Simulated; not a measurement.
# Te2NiV2F10, a composed functional: a self-consistent calculation at fixed positions

Program: an electronic-structure code (development build), plane waves with its own PAW datasets. The cell is a known structure type with other elements put in, at an estimated volume. It was generated, and needn't be a real material.

## Input

Lengths are in Å, energies in eV and positions fractional. Keys for the starting density, mixing and convergence are left out.

```yaml
crystal:
  lattice:
    - [5.043954, 0.0, 0.0]
    - [2.070471, 6.37641, 0.0]
    - [2.418797, -0.108765, 6.465013]
  atoms:
    - { symbol: Te, position: [0.28022, 0.9095, 0.22439] }
    - { symbol: Te, position: [0.71978, 0.0905, 0.77561] }
    - { symbol: Ni, position: [0.0, 0.5, 0.0] }
    - { symbol: V, position: [0.3566, 0.39027, 0.36931] }
    - { symbol: V, position: [0.6434, 0.60973, 0.63069] }
    - { symbol: F, position: [0.3976, 0.6785, 0.4266] }
    - { symbol: F, position: [0.6024, 0.3215, 0.5734] }
    - { symbol: F, position: [0.7021, 0.8269, 0.0383] }
    - { symbol: F, position: [0.2979, 0.1731, 0.9617] }
    - { symbol: F, position: [0.2849, 0.1152, 0.4111] }
    - { symbol: F, position: [0.7151, 0.8848, 0.5889] }
    - { symbol: F, position: [0.6536, 0.3494, 0.1404] }
    - { symbol: F, position: [0.3464, 0.6506, 0.8596] }
    - { symbol: F, position: [0.0397, 0.5282, 0.2934] }
    - { symbol: F, position: [0.9603, 0.4718, 0.7066] }
kpoints:
  mp_grid: { grid: [4, 3, 3], shift: [0.5, 0.0, 0.5] }
magnetization:
  spin_polarized: false
scf:
  occupations: { method: cold, width: 0.0514 }
  lower_state_search: "off"
hamiltonian:
  pseudopotentials: { kind: paw }
  xc:
    exchange: { pbe: { weight: 1.0, kappa: 0.483, mu: 0.1119 } }
    correlation: pbesol
basis:
  ecutwfc: 420
```

## Result

- Free energy: -33307.9785 eV per cell, -2220.5319 eV per atom (its zero depends on the PAW datasets)
- Energy extrapolated to zero smearing: -33307.9778 eV per cell
- Valence electrons: 146
- k-points at the start of the run: 18
- Spin: not polarised

Electrons near each atom are the smooth valence density's integral over a sphere (radii in Å: Te 1.40, Ni 1.38, V 1.40, F 0.96). The spheres may overlap, only waves up to 11 Å⁻¹ are summed, and the values aren't ionic charges.

| Atom | Electrons |
|---|---|
| Te 1 | 14.25 |
| Te 2 | 14.25 |
| Ni 3 | 17.25 |
| V 4 | 13.27 |
| V 5 | 13.27 |
| F 6 | 6.73 |
| F 7 | 6.73 |
| F 8 | 6.69 |
| F 9 | 6.69 |
| F 10 | 6.73 |
| F 11 | 6.73 |
| F 12 | 6.73 |
| F 13 | 6.73 |
| F 14 | 6.72 |
| F 15 | 6.72 |

Long-wave Fourier components of the smooth valence density, as its integral over the cell times exp(-iG·r), in electrons:

| h k l | d, Å | Re | Im |
|---|---|---|---|
| 0 0 1 | 6.465 | 0.30 | 0.00 |
| 0 1 0 | 6.375 | -21.6 | 0.00 |
| 0 1 -1 | 4.578 | -1.29 | 0.00 |
| 1 0 0 | 4.512 | -12.9 | 0.00 |
| 0 1 1 | 4.502 | 0.47 | 0.00 |
| 1 0 1 | 4.483 | -13.7 | 0.00 |
| 1 1 0 | 4.338 | -16.9 | 0.00 |
| 1 1 1 | 4.280 | -23.8 | 0.00 |
| 1 -1 1 | 3.259 | -39.6 | 0.00 |
| 1 -1 0 | 3.256 | -14.2 | 0.00 |
| 0 0 2 | 3.232 | 3.85 | 0.00 |
| 1 0 -1 | 3.222 | 51.5 | 0.00 |
| 1 0 2 | 3.190 | 38.5 | 0.00 |
| 0 2 0 | 3.188 | 20.5 | 0.00 |

This state isn't known to be the ground state.
